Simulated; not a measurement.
# CaMnO2, a composed functional: a self-consistent calculation at fixed positions

Program: an electronic-structure code (development build), plane waves with its own PAW datasets. The cell is a known structure type with other elements put in, at an estimated volume. It was generated, and needn't be a real material.

## Input

Lengths are in Å, energies in eV and positions fractional. Keys for the starting density, mixing and convergence are left out.

```yaml
crystal:
  lattice:
    - [3.910192, 0.0, 0.0]
    - [0.0, 3.910192, 0.0]
    - [0.0, 0.0, 3.371057]
  atoms:
    - { symbol: Ca, position: [0.5, 0.5, 0.5] }
    - { symbol: Mn, position: [0.0, 0.0, 0.0], spin: 4.5 }
    - { symbol: O, position: [0.5, 0.0, 0.0] }
    - { symbol: O, position: [0.0, 0.5, 0.0] }
kpoints:
  mp_grid: { grid: [3, 3, 3], shift: [0, 0, 0] }
magnetization:
  spin_polarized: true
scf:
  occupations: { method: gaussian, width: 0.0123 }
hamiltonian:
  pseudopotentials: { kind: paw }
  xc: { exchange: pbe, correlation: pbe, exx: { coeff: 0.257 } }
basis:
  ecutwfc: 420
```

## Result

The hybrid ran on the mesh above. Its free energy and density were then corrected to a 5×5×5 mesh, by adding the change that a PBE run showed between the two meshes.

- Free energy: -6854.7909 eV per cell, -1713.6977 eV per atom (its zero depends on the PAW datasets)
- Valence electrons: 37
- Spin: collinear
- Total spin moment of the cell: about 4.0 μB

Electrons near each atom are the smooth valence density's integral over a sphere (radii in Å: Ca 1.40, Mn 1.40, O 0.95). The spheres may overlap, only waves up to 11 Å⁻¹ are summed, and the values aren't ionic charges. The spin moments are the program's own, from other spheres that don't overlap.

| Atom | Electrons | Spin moment, μB |
|---|---|---|
| Ca 1 | 8.43 | -0.01 |
| Mn 2 | 14.91 | 3.54 |
| O 3 | 5.74 | 0.03 |
| O 4 | 5.74 | 0.03 |

Long-wave Fourier components of the smooth valence density, as its integral over the cell times exp(-iG·r), in electrons:

| h k l | d, Å | Re | Im |
|---|---|---|---|
| 0 1 0 | 3.910 | 4.96 | 0.00 |
| 1 0 0 | 3.910 | 4.96 | 0.00 |
| 0 0 1 | 3.371 | 14.6 | 0.00 |
| 1 1 0 | 2.765 | 6.45 | 0.00 |
| 1 -1 0 | 2.765 | 6.45 | 0.00 |
| 0 1 1 | 2.553 | 14.1 | 0.00 |
| 0 1 -1 | 2.553 | 14.1 | 0.00 |
| 1 0 1 | 2.553 | 14.1 | 0.00 |
| 1 0 -1 | 2.553 | 14.1 | 0.00 |
| 1 1 1 | 2.138 | -2.52 | 0.00 |
| 1 1 -1 | 2.138 | -2.53 | 0.00 |
| 1 -1 1 | 2.138 | -2.53 | 0.00 |
| 1 -1 -1 | 2.138 | -2.52 | 0.00 |
| 0 2 0 | 1.955 | 16.8 | 0.00 |

This state isn't known to be the ground state.
